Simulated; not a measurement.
# Pd4K2C6, a composed functional: a self-consistent calculation at fixed positions

Program: an electronic-structure code (development build), plane waves with its own PAW datasets. The cell is a known structure type with other elements put in, at an estimated volume. It was generated, and needn't be a real material.

## Input

Lengths are in Å, energies in eV and positions fractional. Keys for the starting density, mixing and convergence are left out.

```yaml
crystal:
  lattice:
    - [3.041257, 5.267609, 0.0]
    - [-3.041257, 5.267609, 0.0]
    - [-3.041257, 1.755866, 6.268805]
  atoms:
    - { symbol: Pd, position: [0.0, 0.5, 0.0] }
    - { symbol: Pd, position: [0.5, 0.0, 0.0] }
    - { symbol: Pd, position: [0.5, 0.5, 0.0] }
    - { symbol: Pd, position: [0.0, 0.0, 0.0] }
    - { symbol: K, position: [0.1686, 0.6628, 0.5058] }
    - { symbol: K, position: [0.8314, 0.3372, 0.4942] }
    - { symbol: C, position: [0.1224, 0.7552, 0.8497] }
    - { symbol: C, position: [0.1224, 0.2727, 0.8497] }
    - { symbol: C, position: [0.6049, 0.2727, 0.8497] }
    - { symbol: C, position: [0.8776, 0.2448, 0.1503] }
    - { symbol: C, position: [0.3951, 0.7273, 0.1503] }
    - { symbol: C, position: [0.8776, 0.7273, 0.1503] }
kpoints:
  mp_grid: { grid: [4, 4, 3], shift: [0.0, 0.5, 0.5] }
magnetization:
  spin_polarized: false
scf:
  occupations: { method: cold, width: 0.055 }
  lower_state_search: "off"
hamiltonian:
  pseudopotentials: { kind: paw }
  xc: { exchange: { rpbe: 0.43, pbe: 0.57 }, correlation: pbe }
basis:
  ecutwfc: 420
```

## Result

- Free energy: -32472.3434 eV per cell, -2706.0286 eV per atom (its zero depends on the PAW datasets)
- Energy extrapolated to zero smearing: -32472.3421 eV per cell
- Valence electrons: 114
- k-points at the start of the run: 16
- Spin: not polarised

Electrons near each atom are the smooth valence density's integral over a sphere (radii in Å: Pd 1.40, K 1.40, C 1.06). The spheres may overlap, only waves up to 11 Å⁻¹ are summed, and the values aren't ionic charges.

| Atom | Electrons |
|---|---|
| Pd 1 | 18.03 |
| Pd 2 | 18.03 |
| Pd 3 | 18.03 |
| Pd 4 | 18.16 |
| K 5 | 7.93 |
| K 6 | 7.93 |
| C 7 | 3.76 |
| C 8 | 3.76 |
| C 9 | 3.76 |
| C 10 | 3.76 |
| C 11 | 3.76 |
| C 12 | 3.76 |

Long-wave Fourier components of the smooth valence density, as its integral over the cell times exp(-iG·r), in electrons:

| h k l | d, Å | Re | Im |
|---|---|---|---|
| 0 0 1 | 6.269 | 61.6 | 0.00 |
| 0 1 1 | 5.072 | 11.1 | 0.00 |
| 1 0 0 | 5.072 | 11.1 | 0.00 |
| 1 1 0 | 5.072 | 11.1 | 0.00 |
| 0 1 0 | 4.596 | -8.71 | 0.00 |
| 1 0 -1 | 4.596 | -8.72 | 0.00 |
| 1 1 1 | 4.596 | -8.72 | 0.00 |
| 0 0 2 | 3.134 | 52.8 | 0.00 |
| 0 1 -1 | 3.061 | 1.25 | 0.00 |
| 1 0 -2 | 3.061 | 1.22 | 0.00 |
| 1 1 2 | 3.061 | 1.22 | 0.00 |
| 1 -1 -1 | 3.041 | 5.72 | 0.00 |
| 1 2 1 | 3.041 | 5.72 | 0.00 |
| 2 1 0 | 3.041 | 5.73 | 0.00 |

This state isn't known to be the ground state.
